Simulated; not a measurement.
# CdPd, PBE: a self-consistent calculation at fixed positions

Program: an electronic-structure code (development build), plane waves with its own PAW datasets. The cell is strained, with displaced atoms. It was generated, and needn't be a real material.

## Input

Lengths are in Å, energies in eV and positions fractional. Keys for the starting density, mixing and convergence are left out.

```yaml
crystal:
  lattice:
    - [3.015932, 0.026822, 0.021498]
    - [0.026822, 3.037634, -0.019352]
    - [0.025783, -0.023208, 3.645255]
  atoms:
    - { symbol: Cd, position: [0.023889, 0.026906, 0.008628] }
    - { symbol: Pd, position: [0.52419, 0.488132, 0.490522] }
kpoints:
  mp_grid: { grid: [6, 6, 5], shift: [0.0, 0.0, 0.0] }
magnetization:
  spin_polarized: false
scf:
  occupations: { method: fermi_dirac }
  lower_state_search: "off"
hamiltonian:
  pseudopotentials: { kind: paw }
  xc: pbe
basis:
  ecutwfc: 420
```

## Result

- Free energy: -15228.0446 eV per cell, -7614.0223 eV per atom (its zero depends on the PAW datasets)
- Energy extrapolated to zero smearing: -15228.0333 eV per cell
- Valence electrons: 38
- k-points at the start of the run: 92
- Spin: not polarised

Electrons near each atom are the smooth valence density's integral over a sphere (radii in Å: Cd 1.40, Pd 1.40). The spheres may overlap, only waves up to 11 Å⁻¹ are summed, and the values aren't ionic charges.

| Atom | Electrons |
|---|---|
| Cd 1 | 18.93 |
| Pd 2 | 17.31 |

Long-wave Fourier components of the smooth valence density, as its integral over the cell times exp(-iG·r), in electrons:

| h k l | d, Å | Re | Im |
|---|---|---|---|
| 0 0 1 | 3.645 | 1.75 | -1.62 |
| 0 1 0 | 3.037 | 1.63 | -3.17 |
| 1 0 0 | 3.015 | 1.77 | -0.24 |
| 0 1 -1 | 2.348 | 20.1 | -1.12 |
| 1 0 1 | 2.340 | 19.8 | -3.06 |
| 0 1 1 | 2.318 | 19.5 | -1.19 |
| 1 0 -1 | 2.307 | 19.5 | -2.92 |
| 1 1 0 | 2.159 | 17.8 | -3.80 |
| 1 -1 0 | 2.121 | 17.8 | -1.63 |
| 1 1 1 | 1.859 | 1.22 | -2.95 |
| 1 1 -1 | 1.857 | 1.56 | -1.30 |
| 1 -1 1 | 1.849 | 1.88 | 0.80 |
| 0 0 2 | 1.822 | 14.4 | -0.12 |
| 1 -1 -1 | 1.818 | 2.02 | 2.39 |

This state isn't known to be the ground state.
